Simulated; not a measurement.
# ScSn7O16, PBE: a self-consistent calculation at fixed positions

Program: an electronic-structure code (development build), plane waves with its own PAW datasets. The cell is a crystal's, with a point defect. It was generated, and needn't be a real material.

## Input

Lengths are in Å, energies in eV and positions fractional. Keys for the starting density, mixing and convergence are left out.

```yaml
crystal:
  lattice:
    - [4.76783858, 4.76783858, 0.0]
    - [-4.76783858, 4.76783858, 0.0]
    - [0.0, 0.0, 6.29354692]
  atoms:
    - { symbol: Sc, position: [0.0, 0.0, 0.0] }
    - { symbol: Sn, position: [0.0, 0.0, 0.5] }
    - { symbol: Sn, position: [0.5, 0.5, 0.0] }
    - { symbol: Sn, position: [0.5, 0.5, 0.5] }
    - { symbol: Sn, position: [0.5, 0.0, 0.25] }
    - { symbol: Sn, position: [0.5, 0.0, 0.75] }
    - { symbol: Sn, position: [0.0, 0.5, 0.25] }
    - { symbol: Sn, position: [0.0, 0.5, 0.75] }
    - { symbol: O, position: [0.298609805, 0.0, 0.0], spin: 0.1667 }
    - { symbol: O, position: [0.304, 0.0, 0.5] }
    - { symbol: O, position: [0.804, 0.5, 0.0] }
    - { symbol: O, position: [0.804, 0.5, 0.5] }
    - { symbol: O, position: [0.701390195, 0.0, 0.0], spin: 0.1667 }
    - { symbol: O, position: [0.696, 0.0, 0.5] }
    - { symbol: O, position: [0.196, 0.5, 0.0] }
    - { symbol: O, position: [0.196, 0.5, 0.5] }
    - { symbol: O, position: [0.5, 0.696, 0.25] }
    - { symbol: O, position: [0.5, 0.696, 0.75] }
    - { symbol: O, position: [0.0, 0.192533173, 0.245578027], spin: 0.1667 }
    - { symbol: O, position: [0.0, 0.192533173, 0.754421973], spin: 0.1667 }
    - { symbol: O, position: [0.5, 0.304, 0.25] }
    - { symbol: O, position: [0.5, 0.304, 0.75] }
    - { symbol: O, position: [0.0, 0.807466827, 0.245578027], spin: 0.1667 }
    - { symbol: O, position: [0.0, 0.807466827, 0.754421973], spin: 0.1667 }
kpoints:
  mp_grid: { grid: [3, 3, 3], shift: [0.0, 0.0, 0.0] }
magnetization:
  spin_polarized: true
scf:
  occupations: { method: fermi_dirac }
hamiltonian:
  pseudopotentials: { kind: paw }
  xc: pbe
basis:
  ecutwfc: 420
```

## Result

- Free energy: -53385.5338 eV per cell, -2224.3972 eV per atom (its zero depends on the PAW datasets)
- Energy extrapolated to zero smearing: -53385.4345 eV per cell
- Valence electrons: 205
- k-points at the start of the run: 8
- Spin: collinear, with every site's spin moment under 0.01 μB

Electrons near each atom are the smooth valence density's integral over a sphere (radii in Å: Sc 1.40, Sn 1.40, O 0.95). The spheres may overlap, only waves up to 11 Å⁻¹ are summed, and the values aren't ionic charges.

| Atom | Electrons |
|---|---|
| Sc 1 | 10.52 |
| Sn 2 | 12.73 |
| Sn 3 | 12.76 |
| Sn 4 | 12.77 |
| Sn 5 | 12.73 |
| Sn 6 | 12.73 |
| Sn 7 | 12.73 |
| Sn 8 | 12.73 |
| O 9 | 5.73 |
| O 10 | 5.78 |
| O 11 | 5.78 |
| O 12 | 5.78 |
| O 13 | 5.73 |
| O 14 | 5.78 |
| O 15 | 5.78 |
| O 16 | 5.78 |
| O 17 | 5.78 |
| O 18 | 5.78 |
| O 19 | 5.75 |
| O 20 | 5.75 |
| O 21 | 5.78 |
| O 22 | 5.78 |
| O 23 | 5.75 |
| O 24 | 5.75 |

Long-wave Fourier components of the smooth valence density, as its integral over the cell times exp(-iG·r), in electrons:

| h k l | d, Å | Re | Im |
|---|---|---|---|
| 0 1 0 | 6.743 | -2.06 | 0.00 |
| 1 0 0 | 6.743 | -2.12 | 0.00 |
| 0 0 1 | 6.293 | -1.87 | 0.00 |
| 1 1 0 | 4.768 | -1.48 | 0.00 |
| 1 -1 0 | 4.768 | -1.48 | 0.00 |
| 0 1 1 | 4.601 | -1.99 | 0.00 |
| 0 1 -1 | 4.601 | -1.99 | 0.00 |
| 1 0 1 | 4.601 | -1.31 | 0.00 |
| 1 0 -1 | 4.601 | -1.31 | 0.00 |
| 1 1 1 | 3.800 | -1.50 | 0.00 |
| 1 1 -1 | 3.800 | -1.50 | 0.00 |
| 1 -1 1 | 3.800 | -1.50 | 0.00 |
| 1 -1 -1 | 3.800 | -1.50 | 0.00 |
| 0 2 0 | 3.371 | 77.0 | 0.00 |

This state isn't known to be the ground state.
